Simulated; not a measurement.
# La2CoNiO2P2, LDA with spin-orbit coupling: a self-consistent calculation at fixed positions

Program: an electronic-structure code (development build), plane waves with its own PAW datasets. The cell is a crystal's, with a point defect. It was generated, and needn't be a real material.

## Input

Lengths are in Å, energies in eV and positions fractional. Keys for the starting density, mixing and convergence are left out.

```yaml
crystal:
  lattice:
    - [4.072455, -0.011697, -0.052095]
    - [-0.011697, 4.08419, -0.020188]
    - [-0.104291, -0.040416, 8.056819]
  atoms:
    - { symbol: La, position: [0.26808, 0.254807, 0.148058] }
    - { symbol: La, position: [0.744409, 0.725316, 0.854782] }
    - { symbol: Co, position: [0.78132, 0.256349, 0.485792], spin: 3, spin_axis: [-0.01294, -0.00502, 0.9999] }
    - { symbol: Ni, position: [0.243492, 0.774262, 0.500193], spin: 2, spin_axis: [-0.01294, -0.00502, 0.9999] }
    - { symbol: O, position: [0.747476, 0.227889, 0.998963] }
    - { symbol: O, position: [0.249209, 0.74582, 0.002719] }
    - { symbol: P, position: [0.240112, 0.257246, 0.624604] }
    - { symbol: P, position: [0.72675, 0.767067, 0.378752] }
kpoints:
  mp_grid: { grid: [5, 5, 3], shift: [0.5, 0.5, 0.0] }
magnetization:
  noncollinear: true
  spin_orbit: true
scf:
  occupations: { method: methfessel_paxton, width: 0.1056 }
hamiltonian:
  pseudopotentials: { kind: paw_fr }
  xc: lda
basis:
  ecutwfc: 420
```

## Result

- Free energy: -25572.3964 eV per cell, -3196.5495 eV per atom (its zero depends on the PAW datasets)
- Energy extrapolated to zero smearing: -25572.3977 eV per cell
- Valence electrons: 79
- k-points at the start of the run: 75
- Spin: spinor wavefunctions, with every site's spin moment under 0.01 μB

Electrons near each atom are the smooth valence density's integral over a sphere (radii in Å: La 1.40, Co 1.39, Ni 1.38, O 0.95, P 1.39). The spheres may overlap, only waves up to 11 Å⁻¹ are summed, and the values aren't ionic charges.

| Atom | Electrons |
|---|---|
| La 1 | 8.30 |
| La 2 | 8.29 |
| Co 3 | 17.09 |
| Ni 4 | 18.02 |
| O 5 | 5.70 |
| O 6 | 5.69 |
| P 7 | 4.77 |
| P 8 | 4.84 |

Long-wave Fourier components of the smooth valence density, as its integral over the cell times exp(-iG·r), in electrons:

| h k l | d, Å | Re | Im |
|---|---|---|---|
| 0 0 1 | 8.055 | -16.7 | -1.52 |
| 0 1 0 | 4.084 | 1.40 | 0.78 |
| 1 0 0 | 4.071 | 2.22 | -1.25 |
| 0 0 2 | 4.027 | 36.6 | 2.44 |
| 1 0 -1 | 3.672 | 0.26 | 0.91 |
| 0 1 -1 | 3.657 | 4.29 | -0.08 |
| 0 1 1 | 3.628 | -7.96 | -1.58 |
| 1 0 1 | 3.596 | -7.51 | 1.81 |
| 1 0 -2 | 2.901 | 16.0 | -1.59 |
| 1 -1 0 | 2.892 | -23.5 | -0.14 |
| 0 1 -2 | 2.882 | 10.2 | 1.58 |
| 1 1 0 | 2.875 | 23.4 | -3.87 |
| 0 1 2 | 2.853 | -5.56 | 1.00 |
| 1 0 2 | 2.827 | -9.37 | -0.84 |

This state isn't known to be the ground state.
